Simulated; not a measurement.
# Mn2Br4, PBE: a self-consistent calculation at fixed positions

Program: an electronic-structure code (development build), plane waves with its own PAW datasets. The cell is a slab in vacuum. It was generated, and needn't be a real material.

## Input

Lengths are in Å, energies in eV and positions fractional. Keys for the starting density, mixing and convergence are left out.

```yaml
crystal:
  lattice:
    - [6.386007, 0.0, 0.0]
    - [0.012073, -3.862868, 0.0]
    - [0.0, 0.0, 22.71821713]
  atoms:
    - { symbol: Mn, position: [0.00381, 0.70784, 0.42474708] }
    - { symbol: Mn, position: [0.978995, 0.23312, 0.57562874] }
    - { symbol: Br, position: [0.222495, 0.228901, 0.47684773] }
    - { symbol: Br, position: [0.201134, 0.753985, 0.62585092] }
    - { symbol: Br, position: [0.727389, 0.274076, 0.37414908] }
    - { symbol: Br, position: [0.7175, 0.73998, 0.52404855] }
kpoints:
  mp_grid: { grid: [3, 5, 1], shift: [0.0, 0.5, 0.0] }
magnetization:
  spin_polarized: false
scf:
  occupations: { method: gaussian, width: 0.2339 }
  lower_state_search: "off"
hamiltonian:
  pseudopotentials: { kind: paw }
  xc: pbe
efield:
  axis: 3
  dipole_correction: true
basis:
  ecutwfc: 420
```

## Result

- Free energy: -18927.8253 eV per cell, -3154.6375 eV per atom (its zero depends on the PAW datasets)
- Energy extrapolated to zero smearing: -18927.5494 eV per cell
- Valence electrons: 58
- k-points at the start of the run: 8
- Spin: not polarised

Electrons near each atom are the smooth valence density's integral over a sphere (radii in Å: Mn 1.40, Br 1.40). The spheres may overlap, only waves up to 11 Å⁻¹ are summed, and the values aren't ionic charges.

| Atom | Electrons |
|---|---|
| Mn 1 | 13.82 |
| Mn 2 | 13.86 |
| Br 3 | 6.00 |
| Br 4 | 5.99 |
| Br 5 | 5.95 |
| Br 6 | 5.96 |

Long-wave Fourier components of the smooth valence density, as its integral over the cell times exp(-iG·r), in electrons:

| h k l | d, Å | Re | Im |
|---|---|---|---|
| 0 0 1 | 22.718 | -49.8 | 0.06 |
| 0 0 2 | 11.359 | 29.3 | -0.11 |
| 0 0 3 | 7.573 | -6.38 | 0.13 |
| 1 0 0 | 6.386 | 27.6 | 1.74 |
| 1 0 1 | 6.148 | -18.8 | 0.01 |
| 1 0 -1 | 6.148 | -29.6 | -2.96 |
| 0 0 4 | 5.680 | -10.2 | -0.09 |
| 1 0 2 | 5.567 | 9.15 | -1.00 |
| 1 0 -2 | 5.567 | 21.1 | 2.60 |
| 1 0 3 | 4.882 | -2.38 | 0.68 |
| 1 0 -3 | 4.882 | -3.80 | -0.67 |
| 0 0 5 | 4.544 | 17.3 | 0.01 |
| 1 0 4 | 4.244 | -1.59 | 0.44 |
| 1 0 -4 | 4.244 | -15.3 | -1.76 |

This state isn't known to be the ground state.
